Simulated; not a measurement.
# YRh, PBE: a self-consistent calculation at fixed positions

Program: an electronic-structure code (development build), plane waves with its own PAW datasets. The cell matches entry 2310893 of the Crystallography Open Database, at 1.014 times its volume per atom.

## Input

Lengths are in Å, energies in eV and positions fractional. Keys for the starting density, mixing and convergence are left out.

```yaml
crystal:
  lattice:
    - [3.423215, 0.0, 0.0]
    - [0.0, 3.423215, 0.0]
    - [0.0, 0.0, 3.423215]
  atoms:
    - { symbol: "Y", position: [0.5, 0.5, 0.5] }
    - { symbol: Rh, position: [0.0, 0.0, 0.0] }
kpoints:
  mp_grid: { grid: [5, 5, 5], shift: [0.5, 0.5, 0.5] }
magnetization:
  spin_polarized: false
scf:
  occupations: { method: fermi_dirac }
  lower_state_search: "off"
hamiltonian:
  pseudopotentials: { kind: paw }
  xc: pbe
basis:
  ecutwfc: 420
```

## Result

- Free energy: -10253.0875 eV per cell, -5126.5437 eV per atom (its zero depends on the PAW datasets)
- Energy extrapolated to zero smearing: -10253.0451 eV per cell
- Valence electrons: 28
- k-points at the start of the run: 10
- Spin: not polarised

Electrons near each atom are the smooth valence density's integral over a sphere (radii in Å: Y 1.40, Rh 1.40). The spheres may overlap, only waves up to 11 Å⁻¹ are summed, and the values aren't ionic charges.

| Atom | Electrons |
|---|---|
| Y 1 | 9.01 |
| Rh 2 | 16.23 |

Long-wave Fourier components of the smooth valence density, as its integral over the cell times exp(-iG·r), in electrons:

| h k l | d, Å | Re | Im |
|---|---|---|---|
| 0 0 1 | 3.423 | 5.84 | 0.00 |
| 0 1 0 | 3.423 | 5.84 | 0.00 |
| 1 0 0 | 3.423 | 5.84 | 0.00 |
| 0 1 1 | 2.421 | 12.6 | 0.00 |
| 0 1 -1 | 2.421 | 12.6 | 0.00 |
| 1 0 1 | 2.421 | 12.6 | 0.00 |
| 1 0 -1 | 2.421 | 12.6 | 0.00 |
| 1 1 0 | 2.421 | 12.6 | 0.00 |
| 1 -1 0 | 2.421 | 12.6 | 0.00 |
| 1 1 1 | 1.976 | 3.68 | 0.00 |
| 1 1 -1 | 1.976 | 3.68 | 0.00 |
| 1 -1 1 | 1.976 | 3.68 | 0.00 |
| 1 -1 -1 | 1.976 | 3.68 | 0.00 |
| 0 0 2 | 1.712 | 6.97 | 0.00 |

This state isn't known to be the ground state.
